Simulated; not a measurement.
# Cl4Pd2, B3LYP5: a self-consistent calculation at fixed positions

Program: an electronic-structure code (development build), plane waves with its own PAW datasets. The cell is a known structure type with other elements put in, at an estimated volume. It was generated, and needn't be a real material.

## Input

Lengths are in Å, energies in eV and positions fractional. Keys for the starting density, mixing and convergence are left out.

```yaml
crystal:
  lattice:
    - [3.935023, 0.0, 0.0]
    - [0.0, 3.935023, 0.0]
    - [0.0, 0.0, 8.059458]
  atoms:
    - { symbol: Cl, position: [0.0, 0.5, 0.33] }
    - { symbol: Cl, position: [0.5, 0.0, 0.67] }
    - { symbol: Cl, position: [0.0, 0.0, 0.0] }
    - { symbol: Cl, position: [0.5, 0.5, 0.0] }
    - { symbol: Pd, position: [0.0, 0.5, 0.735] }
    - { symbol: Pd, position: [0.5, 0.0, 0.265] }
kpoints:
  mp_grid: { grid: [3, 3, 2], shift: [0, 0, 0] }
magnetization:
  spin_polarized: false
scf:
  occupations: { method: fermi_dirac }
hamiltonian:
  pseudopotentials: { kind: paw }
  xc: b3lyp5
basis:
  ecutwfc: 420
```

## Result

The hybrid ran on the mesh above. Its free energy and density were then corrected to a 5×5×3 mesh, by adding the change that a BLYP run showed between the two meshes.

- Free energy: -18290.0006 eV per cell, -3048.3334 eV per atom (its zero depends on the PAW datasets)
- Valence electrons: 64
- k-points at the start of the run: 6
- Spin: not polarised

Electrons near each atom are the smooth valence density's integral over a sphere (radii in Å: Cl 1.28, Pd 1.40). The spheres may overlap, only waves up to 11 Å⁻¹ are summed, and the values aren't ionic charges.

| Atom | Electrons |
|---|---|
| Cl 1 | 6.10 |
| Cl 2 | 6.10 |
| Cl 3 | 6.08 |
| Cl 4 | 6.08 |
| Pd 5 | 16.79 |
| Pd 6 | 16.79 |

Long-wave Fourier components of the smooth valence density, as its integral over the cell times exp(-iG·r), in electrons:

| h k l | d, Å | Re | Im |
|---|---|---|---|
| 0 0 1 | 8.059 | 3.40 | 0.00 |
| 0 0 2 | 4.030 | -22.8 | 0.00 |
| 0 1 1 | 3.536 | 0.00 | -18.4 |
| 0 1 -1 | 3.536 | 0.00 | 18.4 |
| 1 0 1 | 3.536 | 0.00 | 18.4 |
| 1 0 -1 | 3.536 | 0.00 | -18.4 |
| 0 1 2 | 2.815 | 0.00 | -1.17 |
| 0 1 -2 | 2.815 | 0.00 | 1.17 |
| 1 0 2 | 2.815 | 0.00 | 1.17 |
| 1 0 -2 | 2.815 | 0.00 | -1.17 |
| 1 1 0 | 2.783 | -21.9 | 0.00 |
| 1 -1 0 | 2.783 | -21.9 | 0.00 |
| 0 0 3 | 2.687 | 17.3 | 0.00 |
| 1 1 1 | 2.630 | 10.3 | 0.00 |

This state isn't known to be the ground state.
